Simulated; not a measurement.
# Zn2Cd2, a composed functional: a self-consistent calculation at fixed positions

Program: an electronic-structure code (development build), plane waves with its own PAW datasets. The cell is a known structure type with other elements put in, at an estimated volume. It was generated, and needn't be a real material.

## Input

Lengths are in Å, energies in eV and positions fractional. Keys for the starting density, mixing and convergence are left out.

```yaml
crystal:
  lattice:
    - [3.73841, 0.0, 0.0]
    - [1.869205, -5.284492, 0.0]
    - [0.0, 0.0, -4.286492]
  atoms:
    - { symbol: Zn, position: [0.392, 0.216, 0.75] }
    - { symbol: Zn, position: [0.608, 0.784, 0.25] }
    - { symbol: Cd, position: [0.133, 0.734, 0.75] }
    - { symbol: Cd, position: [0.867, 0.266, 0.25] }
kpoints:
  mp_grid: { grid: [5, 4, 4], shift: [0.5, 0.0, 0.0] }
magnetization:
  spin_polarized: false
scf:
  occupations: { method: fermi_dirac, width: 0.0896 }
  lower_state_search: "off"
hamiltonian:
  pseudopotentials: { kind: paw }
  xc: { exchange: r2scan, correlation: pbe }
basis:
  ecutwfc: 500
```

## Result

- Free energy: -23184.8682 eV per cell, -5796.2170 eV per atom (its zero depends on the PAW datasets)
- Energy extrapolated to zero smearing: -23184.8446 eV per cell
- Valence electrons: 64
- k-points at the start of the run: 33
- Spin: not polarised

Electrons near each atom are the smooth valence density's integral over a sphere (radii in Å: Zn 1.40, Cd 1.40). The spheres may overlap, only waves up to 11 Å⁻¹ are summed, and the values aren't ionic charges.

| Atom | Electrons |
|---|---|
| Zn 1 | 11.08 |
| Zn 2 | 11.08 |
| Cd 3 | 18.67 |
| Cd 4 | 18.67 |

Long-wave Fourier components of the smooth valence density, as its integral over the cell times exp(-iG·r), in electrons:

| h k l | d, Å | Re | Im |
|---|---|---|---|
| 0 1 0 | 5.285 | 0.94 | 0.00 |
| 1 0 0 | 3.524 | 5.63 | 0.00 |
| 1 1 0 | 3.524 | 5.62 | 0.00 |
| 0 1 1 | 3.329 | -11.2 | 0.00 |
| 0 1 -1 | 3.329 | 11.2 | 0.00 |
| 1 0 1 | 2.722 | 28.6 | 0.00 |
| 1 0 -1 | 2.722 | -28.6 | 0.00 |
| 1 1 1 | 2.722 | -28.6 | 0.00 |
| 1 1 -1 | 2.722 | 28.6 | 0.00 |
| 0 2 0 | 2.642 | -38.2 | 0.00 |
| 1 2 0 | 2.564 | -12.3 | 0.00 |
| 1 -1 0 | 2.564 | -12.3 | 0.00 |
| 0 2 1 | 2.249 | 9.96 | 0.00 |
| 0 2 -1 | 2.249 | -9.96 | 0.00 |

This state isn't known to be the ground state.
